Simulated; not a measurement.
# Ga2Y2O8, r2SCAN: a self-consistent calculation at fixed positions

Program: an electronic-structure code (development build), plane waves with its own PAW datasets. The cell is a known structure type with other elements put in, at an estimated volume. It was generated, and needn't be a real material.

## Input

Lengths are in Å, energies in eV and positions fractional. Keys for the starting density, mixing and convergence are left out.

```yaml
crystal:
  lattice:
    - [-3.686467, 3.686467, 3.257855]
    - [3.686467, -3.686467, 3.257855]
    - [3.686467, 3.686467, -3.257855]
  atoms:
    - { symbol: Ga, position: [0.5, 0.5, 0.0] }
    - { symbol: Ga, position: [0.25, 0.75, 0.5] }
    - { symbol: "Y", position: [0.0, 0.0, 0.0] }
    - { symbol: "Y", position: [0.75, 0.25, 0.5] }
    - { symbol: O, position: [0.512, 0.325, 0.187] }
    - { symbol: O, position: [0.075, 0.388, 0.313] }
    - { symbol: O, position: [0.138, 0.325, 0.813] }
    - { symbol: O, position: [0.075, 0.762, 0.687] }
    - { symbol: O, position: [0.238, 0.925, 0.313] }
    - { symbol: O, position: [0.675, 0.488, 0.813] }
    - { symbol: O, position: [0.612, 0.925, 0.687] }
    - { symbol: O, position: [0.675, 0.862, 0.187] }
kpoints:
  mp_grid: { grid: [4, 4, 4], shift: [0.0, 0.0, 0.0] }
magnetization:
  spin_polarized: false
scf:
  occupations: { method: cold, width: 0.1294 }
  lower_state_search: "off"
hamiltonian:
  pseudopotentials: { kind: paw }
  xc: r2scan
basis:
  ecutwfc: 500
```

## Result

- Free energy: -19850.3646 eV per cell, -1654.1970 eV per atom (its zero depends on the PAW datasets)
- Energy extrapolated to zero smearing: -19850.3575 eV per cell
- Valence electrons: 96
- k-points at the start of the run: 13
- Spin: not polarised

Electrons near each atom are the smooth valence density's integral over a sphere (radii in Å: Ga 1.40, Y 1.40, O 0.95). The spheres may overlap, only waves up to 11 Å⁻¹ are summed, and the values aren't ionic charges.

| Atom | Electrons |
|---|---|
| Ga 1 | 13.84 |
| Ga 2 | 13.84 |
| Y 3 | 8.70 |
| Y 4 | 8.70 |
| O 5 | 5.62 |
| O 6 | 5.62 |
| O 7 | 5.62 |
| O 8 | 5.62 |
| O 9 | 5.62 |
| O 10 | 5.62 |
| O 11 | 5.62 |
| O 12 | 5.62 |

Long-wave Fourier components of the smooth valence density, as its integral over the cell times exp(-iG·r), in electrons:

| h k l | d, Å | Re | Im |
|---|---|---|---|
| 0 1 0 | 4.882 | -4.00 | 4.00 |
| 0 1 -1 | 4.882 | -4.00 | -4.00 |
| 1 0 0 | 4.882 | -4.00 | -4.00 |
| 1 0 -1 | 4.882 | -4.00 | 4.00 |
| 1 -1 -1 | 3.687 | 38.2 | 0.00 |
| 1 -1 1 | 3.687 | 38.2 | 0.00 |
| 0 1 1 | 2.942 | -11.1 | -11.1 |
| 1 -2 0 | 2.942 | -11.1 | 11.1 |
| 1 -2 1 | 2.942 | -11.1 | -11.1 |
| 2 -1 -1 | 2.942 | -11.1 | -11.1 |
| 0 1 -2 | 2.942 | -11.1 | 11.1 |
| 1 0 1 | 2.942 | -11.1 | 11.1 |
| 1 0 -2 | 2.942 | -11.1 | -11.1 |
| 2 -1 0 | 2.942 | -11.1 | 11.1 |

This state isn't known to be the ground state.
